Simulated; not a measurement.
# NClSr2, r2SCAN: a self-consistent calculation at fixed positions

Program: an electronic-structure code (development build), plane waves with its own PAW datasets. The cell is a slab in vacuum. It was generated, and needn't be a real material.

## Input

Lengths are in Å, energies in eV and positions fractional. Keys for the starting density, mixing and convergence are left out.

```yaml
crystal:
  lattice:
    - [3.916463, 0.0, 0.0]
    - [-2.065391, -7.050572, 0.0]
    - [0.0, 0.0, 13.277316]
  atoms:
    - { symbol: "N", position: [0.926404, 0.423179, 0.217748] }
    - { symbol: Cl, position: [0.152546, 0.975636, 0.093019] }
    - { symbol: Sr, position: [0.532328, 0.638983, 0.156667] }
    - { symbol: Sr, position: [0.814207, 0.30467, 0.038857] }
kpoints:
  mp_grid: { grid: [5, 3, 1], shift: [0.5, 0.5, 0.0] }
magnetization:
  spin_polarized: false
scf:
  occupations: { method: fermi_dirac }
  lower_state_search: "off"
hamiltonian:
  pseudopotentials: { kind: paw }
  xc: r2scan
basis:
  ecutwfc: 500
```

## Result

- Free energy: -8579.6727 eV per cell, -2144.9182 eV per atom (its zero depends on the PAW datasets)
- Energy extrapolated to zero smearing: -8579.5903 eV per cell
- Valence electrons: 32
- k-points at the start of the run: 8
- Spin: not polarised

Electrons near each atom are the smooth valence density's integral over a sphere (radii in Å: N 1.02, Cl 1.28, Sr 1.40). The spheres may overlap, only waves up to 11 Å⁻¹ are summed, and the values aren't ionic charges.

| Atom | Electrons |
|---|---|
| N 1 | 4.46 |
| Cl 2 | 6.22 |
| Sr 3 | 8.04 |
| Sr 4 | 8.04 |

Long-wave Fourier components of the smooth valence density, as the integral over the cell of the density times exp(-iG·r), in electrons:

| h k l | d, Å | Re | Im |
|---|---|---|---|
| 0 0 1 | 13.277 | 20.9 | -18.9 |
| 0 1 0 | 7.051 | -6.30 | -2.88 |
| 0 0 2 | 6.639 | 1.89 | -18.9 |
| 0 1 1 | 6.227 | 0.11 | 2.41 |
| 0 1 -1 | 6.227 | -2.51 | -9.25 |
| 0 1 2 | 4.833 | 7.34 | -3.52 |
| 0 1 -2 | 4.833 | 3.81 | -7.25 |
| 0 0 3 | 4.426 | -5.11 | -7.25 |
| 1 -1 0 | 3.788 | -3.32 | -0.21 |
| 1 0 0 | 3.759 | 3.04 | 4.41 |
| 0 1 3 | 3.748 | 3.06 | -12.9 |
| 0 1 -3 | 3.748 | 4.11 | -2.17 |
| 1 -1 1 | 3.643 | -1.35 | -0.50 |
| 1 -1 -1 | 3.643 | -2.94 | -1.67 |

This state isn't known to be the ground state.
